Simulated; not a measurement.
# Si2Cu2La2, HSE06: a self-consistent calculation at fixed positions

Program: an electronic-structure code (development build), plane waves with its own PAW datasets. The cell is a known structure type with other elements put in, then strained and with its atoms displaced. It was generated, and needn't be a real material.

## Input

Lengths are in Å, energies in eV and positions fractional. Keys for the starting density, mixing and convergence are left out.

```yaml
crystal:
  lattice:
    - [4.345004, 0.017279, -0.002552]
    - [-2.157538, 3.748813, 0.013772]
    - [-0.004512, 0.025506, 7.674577]
  atoms:
    - { symbol: Si, position: [0.361185, 0.672897, 0.735958] }
    - { symbol: Si, position: [0.656494, 0.343336, 0.255289] }
    - { symbol: Cu, position: [0.350679, 0.684683, 0.278063], spin: 1.0 }
    - { symbol: Cu, position: [0.623953, 0.309794, 0.784393], spin: 1.0 }
    - { symbol: La, position: [0.999622, 0.01859, 0.015336] }
    - { symbol: La, position: [0.015074, 0.006699, 0.50206] }
kpoints:
  mp_grid: { grid: [3, 3, 1], shift: [0, 0, 0] }
magnetization:
  spin_polarized: true
scf:
  occupations: { method: methfessel_paxton, width: 0.0112 }
  lower_state_search: full
hamiltonian:
  pseudopotentials: { kind: paw }
  xc: hse06
basis:
  ecutwfc: 420
```

## Result

The hybrid ran on the mesh above. Its free energy and density were then corrected to a 5×5×3 mesh, by adding the change that a PBE run showed between the two meshes.

- Free energy: -27033.7354 eV per cell, -4505.6226 eV per atom (its zero depends on the PAW datasets)
- Valence electrons: 68
- Spin: collinear
- Total spin moment of the cell: about 0.0 μB

Electrons near each atom are the smooth valence density's integral over a sphere (radii in Å: Si 1.40, Cu 1.40, La 1.40). The spheres may overlap, only waves up to 11 Å⁻¹ are summed, and the values aren't ionic charges. The spin moments are the program's own, from other spheres that don't overlap.

| Atom | Electrons | Spin moment, μB |
|---|---|---|
| Si 1 | 3.36 | 0.00 |
| Si 2 | 3.43 | 0.00 |
| Cu 3 | 18.70 | 0.04 |
| Cu 4 | 18.67 | 0.04 |
| La 5 | 8.20 | 0.09 |
| La 6 | 8.21 | 0.09 |

Long-wave Fourier components of the smooth valence density, as the integral over the cell of the density times exp(-iG·r), in electrons:

| h k l | d, Å | Re | Im |
|---|---|---|---|
| 0 0 1 | 7.674 | 0.24 | -0.90 |
| 0 0 2 | 3.837 | -22.2 | 10.8 |
| 1 0 0 | 3.775 | -12.0 | -2.05 |
| 0 1 0 | 3.757 | -3.15 | -1.01 |
| 1 -1 0 | 3.748 | -4.75 | -0.53 |
| 1 0 1 | 3.390 | -21.0 | 2.81 |
| 1 0 -1 | 3.384 | 19.7 | 7.32 |
| 0 1 1 | 3.384 | 25.1 | -5.74 |
| 1 -1 -1 | 3.374 | -24.0 | -6.03 |
| 0 1 -1 | 3.366 | -25.2 | -6.28 |
| 1 -1 1 | 3.362 | 24.2 | -3.31 |
| 1 0 2 | 2.694 | 23.6 | -6.30 |
| 0 1 2 | 2.694 | 18.0 | -5.41 |
| 1 0 -2 | 2.688 | 24.2 | 8.89 |

This state isn't known to be the ground state. The atoms' spin moments are those before the correction to the finer mesh.
